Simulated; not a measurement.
# TlHgN3O6Cd4P6Cl2, a composed functional: a self-consistent calculation at fixed positions

Program: an electronic-structure code (development build), plane waves with its own PAW datasets. The cell is a stack of two films. It was generated, and needn't be a real material.

## Input

Lengths are in Å, energies in eV and positions fractional. Keys for the starting density, mixing and convergence are left out.

```yaml
crystal:
  lattice:
    - [5.593004, 0.034479, -0.016852]
    - [0.415508, -7.554823, 0.106723]
    - [-0.031814, -0.153839, 10.66924]
  atoms:
    - { symbol: Tl, position: [0.449364, 0.1192, 0.211626] }
    - { symbol: Hg, position: [0.977556, 0.625265, 0.210563] }
    - { symbol: "N", position: [0.476499, 0.6294, 0.21732] }
    - { symbol: "N", position: [0.951532, 0.879375, 0.036022] }
    - { symbol: "N", position: [0.937343, 0.38511, 0.032618] }
    - { symbol: O, position: [0.46976, 0.750331, 0.122024] }
    - { symbol: O, position: [0.450419, 0.501808, 0.294755] }
    - { symbol: O, position: [0.941487, 0.258637, 0.302218] }
    - { symbol: O, position: [0.971956, 0.002902, 0.125603] }
    - { symbol: O, position: [0.689426, 0.394338, 0.033142] }
    - { symbol: O, position: [0.207997, 0.380878, 0.035853] }
    - { symbol: Cd, position: [0.536715, 0.161356, 0.557472] }
    - { symbol: Cd, position: [0.217509, 0.677735, 0.732989] }
    - { symbol: Cd, position: [0.963768, 0.114976, 0.846086] }
    - { symbol: Cd, position: [0.78035, 0.550265, 0.437126] }
    - { symbol: P, position: [0.534008, 0.84958, 0.686433] }
    - { symbol: P, position: [0.416794, 0.364513, 0.73411] }
    - { symbol: P, position: [0.343947, 0.171665, 0.889089] }
    - { symbol: P, position: [0.810661, 0.629515, 0.672766] }
    - { symbol: P, position: [0.721915, 0.449401, 0.820581] }
    - { symbol: P, position: [0.640776, 0.955346, 0.884706] }
    - { symbol: Cl, position: [0.97702, 0.155389, 0.600333] }
    - { symbol: Cl, position: [0.325591, 0.625892, 0.411812] }
kpoints:
  mp_grid: { grid: [3, 3, 2], shift: [0.0, 0.5, 0.5] }
magnetization:
  spin_polarized: false
scf:
  occupations: { method: fermi_dirac }
  lower_state_search: "off"
hamiltonian:
  pseudopotentials: { kind: paw }
  xc:
    exchange: { pbe: { weight: 1.0, kappa: 1.022, mu: 0.1675 } }
    correlation: lda
basis:
  ecutwfc: 420
```

## Result

- Free energy: -69669.1290 eV per cell, -3029.0926 eV per atom (its zero depends on the PAW datasets)
- Energy extrapolated to zero smearing: -69668.8964 eV per cell
- Valence electrons: 208
- k-points at the start of the run: 9
- Spin: not polarised

Electrons near each atom are the smooth valence density's integral over a sphere (radii in Å: Tl 1.40, Hg 1.40, N 1.02, O 0.95, Cd 1.40, P 1.39, Cl 1.28). The spheres may overlap, only waves up to 11 Å⁻¹ are summed, and the values aren't ionic charges.

| Atom | Electrons |
|---|---|
| Tl 1 | 11.09 |
| Hg 2 | 18.52 |
| N 3 | 5.69 |
| N 4 | 4.81 |
| N 5 | 4.98 |
| O 6 | 5.64 |
| O 7 | 5.99 |
| O 8 | 5.30 |
| O 9 | 5.65 |
| O 10 | 5.61 |
| O 11 | 5.45 |
| Cd 12 | 18.68 |
| Cd 13 | 18.97 |
| Cd 14 | 19.13 |
| Cd 15 | 18.67 |
| P 16 | 4.73 |
| P 17 | 4.91 |
| P 18 | 4.81 |
| P 19 | 4.89 |
| P 20 | 4.86 |
| P 21 | 4.67 |
| Cl 22 | 6.26 |
| Cl 23 | 6.59 |

Long-wave Fourier components of the smooth valence density, as its integral over the cell times exp(-iG·r), in electrons:

| h k l | d, Å | Re | Im |
|---|---|---|---|
| 0 0 1 | 10.666 | 0.96 | -1.34 |
| 0 1 0 | 7.555 | -20.8 | -5.86 |
| 0 1 1 | 6.250 | 26.4 | 22.8 |
| 0 1 -1 | 6.083 | 3.26 | -28.1 |
| 1 0 0 | 5.586 | 10.2 | 11.2 |
| 0 0 2 | 5.333 | -22.1 | -10.8 |
| 1 0 -1 | 4.964 | 14.3 | -11.6 |
| 1 0 1 | 4.934 | 34.4 | -8.07 |
| 1 1 0 | 4.601 | 8.42 | 3.37 |
| 0 1 2 | 4.417 | 13.5 | -34.0 |
| 1 -1 0 | 4.390 | -16.4 | -10.6 |
| 0 1 -2 | 4.299 | -2.84 | -17.3 |
| 1 1 1 | 4.242 | 2.65 | 22.9 |
| 1 1 -1 | 4.207 | 14.9 | -28.1 |

This state isn't known to be the ground state.
